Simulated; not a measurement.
# Cl2Ni3S2, a composed functional: a self-consistent calculation at fixed positions

Program: an electronic-structure code (development build), plane waves with its own PAW datasets. The cell is a known structure type with other elements put in, then strained and with its atoms displaced. It was generated, and needn't be a real material.

## Input

Lengths are in Å, energies in eV and positions fractional. Keys for the starting density, mixing and convergence are left out.

```yaml
crystal:
  lattice:
    - [-0.010334, -3.020311, 4.342211]
    - [2.510726, -1.708787, -4.420261]
    - [2.838857, 1.715443, 4.411886]
  atoms:
    - { symbol: Cl, position: [0.017843, 0.995443, 0.965857] }
    - { symbol: Ni, position: [0.99497, 0.480133, 0.486557] }
    - { symbol: Ni, position: [0.491969, 0.976569, 0.498656] }
    - { symbol: Ni, position: [0.035021, 0.010507, 0.480948] }
    - { symbol: S, position: [0.692004, 0.268756, 0.835181] }
    - { symbol: S, position: [0.285517, 0.693662, 0.153466] }
    - { symbol: Cl, position: [0.495161, 0.472204, 0.4789] }
kpoints:
  mp_grid: { grid: [4, 4, 4], shift: [0.5, 0.5, 0.0] }
magnetization:
  spin_polarized: false
scf:
  occupations: { method: gaussian, width: 0.0103 }
  lower_state_search: "off"
hamiltonian:
  pseudopotentials: { kind: paw }
  xc: { exchange: rpbe, correlation: pbe }
basis:
  ecutwfc: 420
```

## Result

- Free energy: -21511.1153 eV per cell, -3073.0165 eV per atom (its zero depends on the PAW datasets)
- Energy extrapolated to zero smearing: -21511.1150 eV per cell
- Valence electrons: 80
- k-points at the start of the run: 32
- Spin: not polarised

Electrons near each atom are the smooth valence density's integral over a sphere (radii in Å: Cl 1.28, Ni 1.38, S 1.32). The spheres may overlap, only waves up to 11 Å⁻¹ are summed, and the values aren't ionic charges.

| Atom | Electrons |
|---|---|
| Cl 1 | 6.14 |
| Ni 2 | 17.69 |
| Ni 3 | 17.99 |
| Ni 4 | 17.68 |
| S 5 | 5.47 |
| S 6 | 5.53 |
| Cl 7 | 6.19 |

Long-wave Fourier components of the smooth valence density, as its integral over the cell times exp(-iG·r), in electrons:

| h k l | d, Å | Re | Im |
|---|---|---|---|
| 0 0 1 | 4.510 | -42.3 | -2.73 |
| 1 -1 1 | 4.389 | 15.1 | -0.53 |
| 1 0 0 | 4.386 | 12.8 | -4.56 |
| 0 1 0 | 4.332 | 13.6 | -1.61 |
| 0 1 -1 | 3.927 | -12.4 | 0.09 |
| 1 -1 0 | 3.767 | -12.2 | -0.44 |
| 1 0 1 | 3.752 | -12.6 | 1.11 |
| 1 0 -1 | 2.760 | -3.34 | 4.42 |
| 1 -1 2 | 2.756 | -3.35 | 2.49 |
| 1 -2 1 | 2.679 | -3.22 | -2.62 |
| 0 1 1 | 2.672 | -4.42 | 2.03 |
| 1 1 0 | 2.672 | -3.12 | -6.99 |
| 2 -1 1 | 2.645 | -2.72 | 4.16 |
| 0 1 -2 | 2.392 | 8.92 | -2.34 |

This state isn't known to be the ground state.
